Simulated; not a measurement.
# MnS, r2SCANh: a self-consistent calculation at fixed positions

Program: an electronic-structure code (development build), plane waves with its own PAW datasets. The cell matches entry 1538620 of the Crystallography Open Database, at 0.980 times its volume per atom.

## Input

Lengths are in Å, energies in eV and positions fractional. Keys for the starting density, mixing and convergence are left out.

```yaml
crystal:
  lattice:
    - [0.0, 2.586745, 2.586745]
    - [2.586745, 0.0, 2.586745]
    - [2.586745, 2.586745, 0.0]
  atoms:
    - { symbol: Mn, position: [0.0, 0.0, 0.0], spin: 4.5 }
    - { symbol: S, position: [0.5, 0.5, 0.5] }
kpoints:
  mp_grid: { grid: [4, 4, 4], shift: [0, 0, 0] }
magnetization:
  spin_polarized: true
scf:
  occupations: { method: fermi_dirac }
hamiltonian:
  pseudopotentials: { kind: paw }
  xc: r2scanh
basis:
  ecutwfc: 500
```

## Result

The hybrid ran on the mesh above. Its free energy and density were then corrected to a 6×6×6 mesh, by adding the change that an r2SCAN run showed between the two meshes.

- Free energy: -4811.4363 eV per cell, -2405.7181 eV per atom (its zero depends on the PAW datasets)
- Valence electrons: 21
- k-points at the start of the run: 8
- Spin: collinear
- Total spin moment of the cell: about 5.0 μB

Electrons near each atom are the smooth valence density's integral over a sphere (radii in Å: Mn 1.40, S 1.32). The spheres may overlap, only waves up to 11 Å⁻¹ are summed, and the values aren't ionic charges. The spin moments are the program's own, from other spheres that don't overlap.

| Atom | Electrons | Spin moment, μB |
|---|---|---|
| Mn 1 | 13.90 | 4.48 |
| S 2 | 5.53 | 0.18 |

Long-wave Fourier components of the smooth valence density, as its integral over the cell times exp(-iG·r), in electrons:

| h k l | d, Å | Re | Im |
|---|---|---|---|
| 0 0 1 | 2.987 | 7.61 | 0.00 |
| 0 1 0 | 2.987 | 7.61 | 0.00 |
| 1 0 0 | 2.987 | 7.61 | 0.00 |
| 1 1 1 | 2.987 | 7.61 | 0.00 |
| 0 1 1 | 2.587 | 11.4 | 0.00 |
| 1 0 1 | 2.587 | 11.4 | 0.00 |
| 1 1 0 | 2.587 | 11.4 | 0.00 |
| 0 1 -1 | 1.829 | 7.37 | 0.00 |
| 1 0 -1 | 1.829 | 7.37 | 0.00 |
| 1 1 2 | 1.829 | 7.37 | 0.00 |
| 1 2 1 | 1.829 | 7.37 | 0.00 |
| 1 -1 0 | 1.829 | 7.37 | 0.00 |
| 2 1 1 | 1.829 | 7.37 | 0.00 |
| 0 1 2 | 1.560 | 5.66 | 0.00 |

This state isn't known to be the ground state.
